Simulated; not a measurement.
# Lu2Br2O2, PBEsol: a self-consistent calculation at fixed positions

Program: an electronic-structure code (development build), plane waves with its own PAW datasets. The cell is strained, with displaced atoms. It was generated, and needn't be a real material.

## Input

Lengths are in Å, energies in eV and positions fractional. Keys for the starting density, mixing and convergence are left out.

```yaml
crystal:
  lattice:
    - [3.600969, 0.021453, -0.039214]
    - [0.021453, 3.737351, -0.139306]
    - [-0.087019, -0.309133, 8.333331]
  atoms:
    - { symbol: Lu, position: [0.754655, 0.766161, 0.359253], spin: 0.1667 }
    - { symbol: Lu, position: [0.237645, 0.248457, 0.631689], spin: 0.1667 }
    - { symbol: Br, position: [0.234984, 0.255816, 0.164788], spin: 0.1667 }
    - { symbol: Br, position: [0.739923, 0.742458, 0.836234], spin: 0.1667 }
    - { symbol: O, position: [0.797795, 0.228581, 0.49764], spin: 0.1667 }
    - { symbol: O, position: [0.264924, 0.749013, 0.503237], spin: 0.1667 }
kpoints:
  mp_grid: { grid: [5, 5, 2], shift: [0.0, 0.0, 0.5] }
magnetization:
  spin_polarized: true
scf:
  occupations: { method: fermi_dirac, width: 0.0422 }
hamiltonian:
  pseudopotentials: { kind: paw }
  xc: pbesol
basis:
  ecutwfc: 420
total_charge: 1.0
```

## Result

- Free energy: -35837.7038 eV per cell, -5972.9506 eV per atom (its zero depends on the PAW datasets)
- Energy extrapolated to zero smearing: -35837.6852 eV per cell
- Valence electrons: 75
- k-points at the start of the run: 25
- Spin: collinear, with every site's spin moment under 0.01 μB

Electrons near each atom are the smooth valence density's integral over a sphere (radii in Å: Lu 1.40, Br 1.40, O 0.95). The spheres may overlap, only waves up to 11 Å⁻¹ are summed, and the values aren't ionic charges.

| Atom | Electrons |
|---|---|
| Lu 1 | 23.11 |
| Lu 2 | 23.30 |
| Br 3 | 5.94 |
| Br 4 | 5.90 |
| O 5 | 5.81 |
| O 6 | 5.75 |

Long-wave Fourier components of the smooth valence density, as its integral over the cell times exp(-iG·r), in electrons:

| h k l | d, Å | Re | Im |
|---|---|---|---|
| 0 0 1 | 8.315 | -35.9 | -0.86 |
| 0 0 2 | 4.157 | 0.83 | -0.37 |
| 0 1 0 | 3.729 | 2.41 | -0.08 |
| 1 0 0 | 3.600 | 3.13 | -0.16 |
| 0 1 -1 | 3.501 | -23.7 | 2.20 |
| 1 0 -1 | 3.329 | -23.9 | 0.85 |
| 0 1 1 | 3.312 | 19.3 | -0.53 |
| 1 0 1 | 3.279 | 19.4 | 1.08 |
| 0 1 -2 | 2.884 | 37.8 | -3.30 |
| 0 0 3 | 2.772 | 14.3 | 2.49 |
| 1 0 -2 | 2.750 | 37.3 | -0.93 |
| 1 0 2 | 2.694 | -35.4 | -2.98 |
| 0 1 2 | 2.679 | -34.9 | -0.29 |
| 1 1 0 | 2.604 | -27.2 | -0.69 |

This state isn't known to be the ground state.
